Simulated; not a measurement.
# Ru4S8, r2SCAN: a self-consistent calculation at fixed positions

Program: an electronic-structure code (development build), plane waves with its own PAW datasets. The cell matches entry 9014753 of the Crystallography Open Database, at 1.021 times its volume per atom.

## Input

Lengths are in Å, energies in eV and positions fractional. Keys for the starting density, mixing and convergence are left out.

```yaml
crystal:
  lattice:
    - [6.68131687, 0.0, 0.0]
    - [0.0, 6.68131687, 0.0]
    - [0.0, 0.0, 6.68131687]
  atoms:
    - { symbol: Ru, position: [0.0, 0.0, 0.0] }
    - { symbol: Ru, position: [0.5, 0.0, 0.5] }
    - { symbol: Ru, position: [0.5, 0.5, 0.0] }
    - { symbol: Ru, position: [0.0, 0.5, 0.5] }
    - { symbol: S, position: [0.625, 0.625, 0.625] }
    - { symbol: S, position: [0.875, 0.375, 0.125] }
    - { symbol: S, position: [0.125, 0.875, 0.375] }
    - { symbol: S, position: [0.375, 0.125, 0.875] }
    - { symbol: S, position: [0.375, 0.375, 0.375] }
    - { symbol: S, position: [0.125, 0.625, 0.875] }
    - { symbol: S, position: [0.875, 0.125, 0.625] }
    - { symbol: S, position: [0.625, 0.875, 0.125] }
kpoints:
  mp_grid: { grid: [3, 3, 3], shift: [0.5, 0.5, 0.5] }
magnetization:
  spin_polarized: false
scf:
  occupations: { method: methfessel_paxton, width: 0.0774 }
  lower_state_search: "off"
hamiltonian:
  pseudopotentials: { kind: paw }
  xc: r2scan
basis:
  ecutwfc: 500
```

## Result

- Free energy: -30800.8892 eV per cell, -2566.7408 eV per atom (its zero depends on the PAW datasets)
- Energy extrapolated to zero smearing: -30800.8892 eV per cell
- Valence electrons: 112
- k-points at the start of the run: 4
- Spin: not polarised

Electrons near each atom are the smooth valence density's integral over a sphere (radii in Å: Ru 1.40, S 1.32). The spheres may overlap, only waves up to 11 Å⁻¹ are summed, and the values aren't ionic charges.

| Atom | Electrons |
|---|---|
| Ru 1 | 14.46 |
| Ru 2 | 14.46 |
| Ru 3 | 14.46 |
| Ru 4 | 14.46 |
| S 5 | 4.94 |
| S 6 | 4.94 |
| S 7 | 4.94 |
| S 8 | 4.94 |
| S 9 | 4.94 |
| S 10 | 4.94 |
| S 11 | 4.94 |
| S 12 | 4.94 |

Long-wave Fourier components of the smooth valence density, as its integral over the cell times exp(-iG·r), in electrons:

| h k l | d, Å | Re | Im |
|---|---|---|---|
| 1 1 1 | 3.857 | 35.9 | 0.00 |
| 1 1 -1 | 3.857 | 35.9 | 0.00 |
| 1 -1 1 | 3.857 | 35.9 | 0.00 |
| 1 -1 -1 | 3.857 | 35.9 | 0.00 |
| 0 0 2 | 3.341 | 41.7 | 0.00 |
| 0 2 0 | 3.341 | 41.7 | 0.00 |
| 2 0 0 | 3.341 | 41.7 | 0.00 |
| 0 2 1 | 2.988 | 14.0 | 0.00 |
| 0 2 -1 | 2.988 | -14.0 | 0.00 |
| 1 0 2 | 2.988 | 14.0 | 0.00 |
| 1 0 -2 | 2.988 | -14.0 | 0.00 |
| 2 1 0 | 2.988 | 14.0 | 0.00 |
| 2 -1 0 | 2.988 | -14.0 | 0.00 |
| 1 2 1 | 2.728 | -8.33 | 0.00 |

This state isn't known to be the ground state.
